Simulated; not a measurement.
# C8H8, PBE: a self-consistent calculation at fixed positions

Program: an electronic-structure code (development build), plane waves with its own PAW datasets. The cell is strained, with displaced atoms. It was generated, and needn't be a real material.

## Input

Lengths are in Å, energies in eV and positions fractional. Keys for the starting density, mixing and convergence are left out.

```yaml
crystal:
  lattice:
    - [4.231185, 2.468542, 2.781066]
    - [-4.178366, 2.513989, 2.660413]
    - [0.065767, -4.759101, 2.52387]
  atoms:
    - { symbol: C, position: [0.42356, 0.417888, 0.442459] }
    - { symbol: C, position: [0.580317, 0.577629, 0.576768] }
    - { symbol: C, position: [0.988592, 0.831178, 0.165621] }
    - { symbol: C, position: [0.161257, 0.9911, 0.844055] }
    - { symbol: C, position: [0.837672, 0.165841, 0.012079] }
    - { symbol: C, position: [0.994296, 0.167529, 0.830681] }
    - { symbol: C, position: [0.837058, 0.006439, 0.192705] }
    - { symbol: C, position: [0.177393, 0.818225, 0.999543] }
    - { symbol: H, position: [0.007154, 0.723967, 0.290786] }
    - { symbol: H, position: [0.271145, 0.004773, 0.716429] }
    - { symbol: H, position: [0.707971, 0.27762, 0.007284] }
    - { symbol: H, position: [0.99477, 0.290504, 0.697631] }
    - { symbol: H, position: [0.695329, 0.01882, 0.298703] }
    - { symbol: H, position: [0.289011, 0.688559, 0.991521] }
    - { symbol: H, position: [0.270045, 0.296941, 0.301121] }
    - { symbol: H, position: [0.696162, 0.686843, 0.685023] }
kpoints:
  mp_grid: { grid: [4, 4, 4], shift: [0.5, 0.5, 0.5] }
magnetization:
  spin_polarized: false
scf:
  occupations: { method: fermi_dirac }
  lower_state_search: "off"
hamiltonian:
  pseudopotentials: { kind: paw }
  xc: pbe
basis:
  ecutwfc: 420
```

## Result

- Free energy: -2130.3077 eV per cell, -133.1442 eV per atom (its zero depends on the PAW datasets)
- Energy extrapolated to zero smearing: -2130.3077 eV per cell
- Valence electrons: 40
- k-points at the start of the run: 32
- Spin: not polarised

Electrons near each atom are the smooth valence density's integral over a sphere (radii in Å: C 1.06, H 0.66). The spheres may overlap, only waves up to 11 Å⁻¹ are summed, and the values aren't ionic charges.

| Atom | Electrons |
|---|---|
| C 1 | 4.45 |
| C 2 | 4.69 |
| C 3 | 4.69 |
| C 4 | 4.72 |
| C 5 | 4.68 |
| C 6 | 4.59 |
| C 7 | 4.70 |
| C 8 | 4.62 |
| H 9 | 1.03 |
| H 10 | 1.01 |
| H 11 | 0.97 |
| H 12 | 0.88 |
| H 13 | 0.92 |
| H 14 | 0.96 |
| H 15 | 0.79 |
| H 16 | 1.14 |

Long-wave Fourier components of the smooth valence density, as the integral over the cell of the density times exp(-iG·r), in electrons:

| h k l | d, Å | Re | Im |
|---|---|---|---|
| 1 0 0 | 5.499 | 8.05 | 0.24 |
| 0 1 0 | 5.388 | 7.51 | -0.01 |
| 0 0 1 | 5.213 | 7.04 | -0.18 |
| 0 1 -1 | 4.208 | 8.36 | 1.13 |
| 1 -1 0 | 4.203 | 8.05 | 0.37 |
| 1 0 -1 | 4.165 | 7.76 | -0.04 |
| 1 1 0 | 3.570 | 14.1 | 0.17 |
| 1 0 1 | 3.490 | 13.8 | -1.02 |
| 0 1 1 | 3.409 | 12.5 | -0.41 |
| 1 1 -1 | 3.366 | -5.92 | -0.36 |
| 1 -1 1 | 3.318 | -6.31 | 0.19 |
| 1 -1 -1 | 3.228 | -6.91 | -0.28 |
| 2 0 0 | 2.749 | 0.44 | 0.10 |
| 0 2 0 | 2.694 | 0.09 | -0.55 |

This state isn't known to be the ground state.
